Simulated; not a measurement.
# RhLiRb2F6, LDA +U: a self-consistent calculation at fixed positions

Program: an electronic-structure code (development build), plane waves with its own PAW datasets. The cell is a known structure type with other elements put in, at an estimated volume. It was generated, and needn't be a real material.

## Input

Lengths are in Å, energies in eV and positions fractional. Keys for the starting density, mixing and convergence are left out.

```yaml
crystal:
  lattice:
    - [0.0, 4.0168032, 4.0168032]
    - [4.0168032, 0.0, 4.0168032]
    - [4.0168032, 4.0168032, 0.0]
  atoms:
    - { symbol: Rh, position: [0.0, 0.0, 0.0], spin: 4.0 }
    - { symbol: Li, position: [0.5, 0.5, 0.5] }
    - { symbol: Rb, position: [0.25, 0.25, 0.25] }
    - { symbol: Rb, position: [0.75, 0.75, 0.75] }
    - { symbol: F, position: [0.755178048, 0.244821952, 0.244821952] }
    - { symbol: F, position: [0.244821952, 0.755178048, 0.755178048] }
    - { symbol: F, position: [0.244821952, 0.755178048, 0.244821952] }
    - { symbol: F, position: [0.755178048, 0.244821952, 0.755178048] }
    - { symbol: F, position: [0.244821952, 0.244821952, 0.755178048] }
    - { symbol: F, position: [0.755178048, 0.755178048, 0.244821952] }
kpoints:
  mp_grid: { grid: [4, 4, 4], shift: [0.0, 0.0, 0.0] }
magnetization:
  spin_polarized: true
scf:
  occupations: { method: fermi_dirac, width: 0.0804 }
hamiltonian:
  pseudopotentials: { kind: paw }
  xc: lda
  hubbard:
    projectors: all-electron-ortho-atomic
    sites: [{ species: Rh, l: d, u_eff: 1.42 }]
basis:
  ecutwfc: 420
```

## Result

- Free energy: -17591.4288 eV per cell, -1759.1429 eV per atom (its zero depends on the PAW datasets)
- Energy extrapolated to zero smearing: -17591.4288 eV per cell
- Valence electrons: 80
- k-points at the start of the run: 8
- Spin: collinear, with every site's spin moment under 0.01 μB

Electrons near each atom are the smooth valence density's integral over a sphere (radii in Å: Rh 1.40, Li 1.40, Rb 1.40, F 0.96). The spheres may overlap, only waves up to 11 Å⁻¹ are summed, and the values aren't ionic charges.

| Atom | Electrons |
|---|---|
| Rh 1 | 16.82 |
| Li 2 | 3.28 |
| Rb 3 | 7.50 |
| Rb 4 | 7.50 |
| F 5 | 6.70 |
| F 6 | 6.70 |
| F 7 | 6.70 |
| F 8 | 6.70 |
| F 9 | 6.70 |
| F 10 | 6.70 |

Eigenvalues of the Hubbard occupation matrices (spin up; spin down):

- Rh 1 4d: 0.34 0.34 1.00 1.00 1.00; 0.34 0.34 1.00 1.00 1.00

Long-wave Fourier components of the smooth valence density, as its integral over the cell times exp(-iG·r), in electrons:

| h k l | d, Å | Re | Im |
|---|---|---|---|
| 0 0 1 | 4.638 | 12.5 | 0.00 |
| 0 1 0 | 4.638 | 12.5 | 0.00 |
| 1 0 0 | 4.638 | 12.5 | 0.00 |
| 1 1 1 | 4.638 | 12.5 | 0.00 |
| 0 1 1 | 4.017 | 15.8 | 0.00 |
| 1 0 1 | 4.017 | 15.8 | 0.00 |
| 1 1 0 | 4.017 | 15.8 | 0.00 |
| 0 1 -1 | 2.840 | 8.97 | 0.00 |
| 1 0 -1 | 2.840 | 8.97 | 0.00 |
| 1 1 2 | 2.840 | 8.97 | 0.00 |
| 1 2 1 | 2.840 | 8.97 | 0.00 |
| 1 -1 0 | 2.840 | 8.97 | 0.00 |
| 2 1 1 | 2.840 | 8.97 | 0.00 |
| 0 1 2 | 2.422 | 6.66 | 0.00 |

This state isn't known to be the ground state.
